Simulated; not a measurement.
# Lu2Si2Au2, a composed functional: a self-consistent calculation at fixed positions

Program: an electronic-structure code (development build), plane waves with its own PAW datasets. The cell is strained, with displaced atoms. It was generated, and needn't be a real material.

## Input

Lengths are in Å, energies in eV and positions fractional. Keys for the starting density, mixing and convergence are left out.

```yaml
crystal:
  lattice:
    - [1.94387, 3.391812, 0.002395]
    - [-2.084755, 3.473152, -0.054598]
    - [0.095514, -0.05051, 7.551057]
  atoms:
    - { symbol: Lu, position: [0.007699, 0.014118, 0.985724] }
    - { symbol: Lu, position: [0.019985, 0.994398, 0.481189] }
    - { symbol: Si, position: [0.325826, 0.328767, 0.29475] }
    - { symbol: Si, position: [0.334372, 0.361604, 0.697958] }
    - { symbol: Au, position: [0.699736, 0.62758, 0.22041] }
    - { symbol: Au, position: [0.664918, 0.635677, 0.776696] }
kpoints:
  mp_grid: { grid: [5, 5, 3], shift: [0.0, 0.5, 0.5] }
magnetization:
  spin_polarized: false
scf:
  occupations: { method: fermi_dirac, width: 0.0521 }
  lower_state_search: "off"
hamiltonian:
  pseudopotentials: { kind: paw }
  xc: { exchange: r2scan, correlation: pbe }
basis:
  ecutwfc: 500
```

## Result

- Free energy: -57087.2657 eV per cell, -9514.5443 eV per atom (its zero depends on the PAW datasets)
- Energy extrapolated to zero smearing: -57087.2545 eV per cell
- Valence electrons: 96
- k-points at the start of the run: 38
- Spin: not polarised

Electrons near each atom are the smooth valence density's integral over a sphere (radii in Å: Lu 1.40, Si 1.40, Au 1.40). The spheres may overlap, only waves up to 11 Å⁻¹ are summed, and the values aren't ionic charges.

| Atom | Electrons |
|---|---|
| Lu 1 | 22.99 |
| Lu 2 | 23.10 |
| Si 3 | 4.10 |
| Si 4 | 4.12 |
| Au 5 | 18.41 |
| Au 6 | 18.45 |

Long-wave Fourier components of the smooth valence density, as the integral over the cell of the density times exp(-iG·r), in electrons:

| h k l | d, Å | Re | Im |
|---|---|---|---|
| 0 0 1 | 7.548 | 4.21 | -0.65 |
| 0 0 2 | 3.774 | 8.83 | 7.41 |
| 0 1 0 | 3.535 | 17.5 | 15.9 |
| 1 1 0 | 3.430 | 25.2 | -25.4 |
| 1 0 0 | 3.412 | 24.6 | 17.7 |
| 0 1 -1 | 3.239 | -2.16 | 2.06 |
| 0 1 1 | 3.165 | -2.95 | 1.42 |
| 1 1 -1 | 3.139 | -2.11 | -7.14 |
| 1 0 1 | 3.127 | -0.38 | 3.01 |
| 1 1 1 | 3.107 | -0.63 | -3.81 |
| 1 0 -1 | 3.091 | -2.00 | 8.82 |
| 0 1 -2 | 2.619 | 44.1 | -20.9 |
| 1 1 -2 | 2.556 | 37.0 | 5.79 |
| 1 0 2 | 2.551 | 39.4 | -12.7 |

This state isn't known to be the ground state.
